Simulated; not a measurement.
# EuGeS4Li2, PBEsol: a self-consistent calculation at fixed positions

Program: an electronic-structure code (development build), plane waves with its own PAW datasets. The cell is a slab in vacuum. It was generated, and needn't be a real material.

## Input

Lengths are in Å, energies in eV and positions fractional. Keys for the starting density, mixing and convergence are left out.

```yaml
crystal:
  lattice:
    - [6.185352, 0.0, 0.0]
    - [-0.7989, -5.987214, 0.0]
    - [0.0, 0.0, 14.830251]
  atoms:
    - { symbol: Eu, position: [0.599866, 0.583992, 0.254594] }
    - { symbol: Ge, position: [0.067055, 0.099199, 0.257139] }
    - { symbol: S, position: [0.285527, 0.276816, 0.114413] }
    - { symbol: S, position: [0.771843, 0.101404, 0.258355] }
    - { symbol: S, position: [0.768513, 0.771922, 0.060047] }
    - { symbol: S, position: [0.133933, 0.742427, 0.260454] }
    - { symbol: Li, position: [0.092446, 0.553497, 0.089623] }
    - { symbol: Li, position: [0.593991, 0.05659, 0.07131] }
kpoints:
  mp_grid: { grid: [3, 3, 1], shift: [0.5, 0.0, 0.0] }
magnetization:
  spin_polarized: false
scf:
  occupations: { method: fermi_dirac, width: 0.0841 }
  lower_state_search: "off"
hamiltonian:
  pseudopotentials: { kind: paw }
  xc: pbesol
basis:
  ecutwfc: 420
```

## Result

- Free energy: -16859.9429 eV per cell, -2107.4929 eV per atom (its zero depends on the PAW datasets)
- Energy extrapolated to zero smearing: -16859.5180 eV per cell
- Valence electrons: 61
- k-points at the start of the run: 5
- Spin: not polarised

Electrons near each atom are the smooth valence density's integral over a sphere (radii in Å: Eu 1.40, Ge 1.40, S 1.32, Li 1.40). The spheres may overlap, only waves up to 11 Å⁻¹ are summed, and the values aren't ionic charges.

| Atom | Electrons |
|---|---|
| Eu 1 | 14.57 |
| Ge 2 | 13.53 |
| S 3 | 5.16 |
| S 4 | 5.75 |
| S 5 | 5.14 |
| S 6 | 5.24 |
| Li 7 | 2.70 |
| Li 8 | 2.74 |

Long-wave Fourier components of the smooth valence density, as its integral over the cell times exp(-iG·r), in electrons:

| h k l | d, Å | Re | Im |
|---|---|---|---|
| 0 0 1 | 14.830 | 13.2 | -50.5 |
| 0 0 2 | 7.415 | -31.0 | -10.2 |
| 1 0 0 | 6.131 | 3.55 | 4.54 |
| 0 1 0 | 5.987 | 1.56 | 2.05 |
| 1 0 1 | 5.666 | 1.82 | -2.46 |
| 1 0 -1 | 5.666 | -3.63 | 4.80 |
| 0 1 1 | 5.552 | 0.25 | -0.25 |
| 0 1 -1 | 5.552 | -0.75 | 2.07 |
| 0 0 3 | 4.943 | 3.82 | 21.2 |
| 1 0 2 | 4.725 | -5.07 | 0.47 |
| 1 0 -2 | 4.725 | -2.43 | -2.25 |
| 0 1 2 | 4.658 | -2.04 | 2.30 |
| 0 1 -2 | 4.658 | 0.41 | -0.19 |
| 1 -1 0 | 4.598 | 23.1 | 3.05 |

This state isn't known to be the ground state.
